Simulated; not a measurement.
# TlTm, PBE0: a self-consistent calculation at fixed positions

Program: an electronic-structure code (development build), plane waves with its own PAW datasets. The cell matches entry 2310451 of the Crystallography Open Database, at 1.017 times its volume per atom.

## Input

Lengths are in Å, energies in eV and positions fractional. Keys for the starting density, mixing and convergence are left out.

```yaml
crystal:
  lattice:
    - [3.69115958, 0.0, 0.0]
    - [0.0, 3.69115958, 0.0]
    - [0.0, 0.0, 3.69115958]
  atoms:
    - { symbol: Tl, position: [0.0, 0.0, 0.0] }
    - { symbol: Tm, position: [0.5, 0.5, 0.5], spin: 2.0 }
kpoints:
  mp_grid: { grid: [5, 5, 5], shift: [0, 0, 0] }
magnetization:
  spin_polarized: true
scf:
  occupations: { method: fermi_dirac }
hamiltonian:
  pseudopotentials: { kind: paw }
  xc: pbe0
basis:
  ecutwfc: 420
```

## Result

- Free energy: -24353.8402 eV per cell, -12176.9201 eV per atom (its zero depends on the PAW datasets)
- Energy extrapolated to zero smearing: -24353.8346 eV per cell
- Valence electrons: 36
- k-points at the start of the run: 10
- Spin: collinear
- Total spin moment of the cell: about 2.0 μB

Electrons near each atom are the smooth valence density's integral over a sphere (radii in Å: Tl 1.40, Tm 1.40). The spheres may overlap, only waves up to 11 Å⁻¹ are summed, and the values aren't ionic charges. The spin moments are the program's own, from other spheres that don't overlap.

| Atom | Electrons | Spin moment, μB |
|---|---|---|
| Tl 1 | 11.46 | 0.00 |
| Tm 2 | 20.63 | 2.01 |

Long-wave Fourier components of the smooth valence density, as its integral over the cell times exp(-iG·r), in electrons:

| h k l | d, Å | Re | Im |
|---|---|---|---|
| 0 0 1 | 3.691 | -8.81 | 0.00 |
| 0 1 0 | 3.691 | -8.81 | 0.00 |
| 1 0 0 | 3.691 | -8.81 | 0.00 |
| 0 1 1 | 2.610 | 20.0 | 0.00 |
| 0 1 -1 | 2.610 | 20.0 | 0.00 |
| 1 0 1 | 2.610 | 20.0 | 0.00 |
| 1 0 -1 | 2.610 | 20.0 | 0.00 |
| 1 1 0 | 2.610 | 20.0 | 0.00 |
| 1 -1 0 | 2.610 | 20.0 | 0.00 |
| 1 1 1 | 2.131 | -8.00 | 0.00 |
| 1 1 -1 | 2.131 | -8.03 | 0.00 |
| 1 -1 1 | 2.131 | -8.03 | 0.00 |
| 1 -1 -1 | 2.131 | -8.03 | 0.00 |
| 0 0 2 | 1.846 | 13.7 | 0.00 |

A later search on this cell and these settings reached a state 12 meV per atom lower, so the state above isn't the ground state. A hybrid can settle in a wrong state on a partly filled d or f shell, so these values are doubtful.
